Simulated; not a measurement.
# Au4Mg4O2Bi2F2Ca2, a composed functional: a self-consistent calculation at fixed positions

Program: an electronic-structure code (development build), plane waves with its own PAW datasets. The cell is a stack of two films. It was generated, and needn't be a real material.

## Input

Lengths are in Å, energies in eV and positions fractional. Keys for the starting density, mixing and convergence are left out.

```yaml
crystal:
  lattice:
    - [3.417675, 0.007495, 0.01473]
    - [0.008931, 4.067366, -0.000607]
    - [0.096389, -0.003335, 22.415783]
  atoms:
    - { symbol: Au, position: [0.826245, 0.126274, 0.049445] }
    - { symbol: Au, position: [0.842131, 0.616644, 0.152329] }
    - { symbol: Au, position: [0.826511, 0.127137, 0.252988] }
    - { symbol: Au, position: [0.831821, 0.612793, 0.354839] }
    - { symbol: Mg, position: [0.330137, 0.617704, 0.050688] }
    - { symbol: Mg, position: [0.335996, 0.116877, 0.151978] }
    - { symbol: Mg, position: [0.338345, 0.631379, 0.254402] }
    - { symbol: Mg, position: [0.324124, 0.124021, 0.355955] }
    - { symbol: O, position: [0.291364, 0.164184, 0.559351] }
    - { symbol: O, position: [0.796988, 0.68257, 0.559535] }
    - { symbol: Bi, position: [0.279563, 0.671052, 0.504813] }
    - { symbol: Bi, position: [0.783602, 0.166682, 0.613302] }
    - { symbol: F, position: [0.283834, 0.175559, 0.844281] }
    - { symbol: F, position: [0.788127, 0.678764, 0.844788] }
    - { symbol: Ca, position: [0.288308, 0.668838, 0.902457] }
    - { symbol: Ca, position: [0.784782, 0.182452, 0.788399] }
kpoints:
  mp_grid: { grid: [5, 5, 1], shift: [0.5, 0.5, 0.0] }
magnetization:
  spin_polarized: false
scf:
  occupations: { method: fermi_dirac, width: 0.024 }
  lower_state_search: "off"
hamiltonian:
  pseudopotentials: { kind: paw }
  xc: { exchange: b88, correlation: pbe }
basis:
  ecutwfc: 420
```

## Result

- Free energy: -91752.9907 eV per cell, -5734.5619 eV per atom (its zero depends on the PAW datasets)
- Energy extrapolated to zero smearing: -91752.9890 eV per cell
- Valence electrons: 192
- k-points at the start of the run: 13
- Spin: not polarised

Electrons near each atom are the smooth valence density's integral over a sphere (radii in Å: Au 1.40, Mg 1.40, O 0.95, Bi 1.40, F 0.96, Ca 1.40). The spheres may overlap, only waves up to 11 Å⁻¹ are summed, and the values aren't ionic charges.

| Atom | Electrons |
|---|---|
| Au 1 | 17.92 |
| Au 2 | 18.02 |
| Au 3 | 18.02 |
| Au 4 | 17.94 |
| Mg 5 | 9.17 |
| Mg 6 | 9.29 |
| Mg 7 | 9.30 |
| Mg 8 | 9.14 |
| O 9 | 5.77 |
| O 10 | 5.77 |
| Bi 11 | 12.90 |
| Bi 12 | 12.91 |
| F 13 | 6.78 |
| F 14 | 6.78 |
| Ca 15 | 8.57 |
| Ca 16 | 8.60 |

Long-wave Fourier components of the smooth valence density, as its integral over the cell times exp(-iG·r), in electrons:

| h k l | d, Å | Re | Im |
|---|---|---|---|
| 0 0 1 | 22.415 | 6.75 | -42.5 |
| 0 0 2 | 11.208 | -6.98 | -11.3 |
| 0 0 3 | 7.472 | -15.9 | 14.4 |
| 0 0 4 | 5.604 | -18.4 | -48.5 |
| 0 0 5 | 4.483 | 6.95 | -2.25 |
| 0 1 0 | 4.067 | -0.89 | -1.03 |
| 0 1 -1 | 4.002 | -5.47 | -10.0 |
| 0 1 1 | 4.002 | 11.4 | 2.86 |
| 0 1 -2 | 3.824 | 7.28 | 22.1 |
| 0 1 2 | 3.823 | -17.8 | 3.39 |
| 0 0 6 | 3.736 | 8.96 | -24.9 |
| 0 1 -3 | 3.573 | 8.96 | -16.6 |
| 0 1 3 | 3.572 | 6.59 | -10.4 |
| 1 0 0 | 3.418 | 11.1 | 19.1 |

This state isn't known to be the ground state.
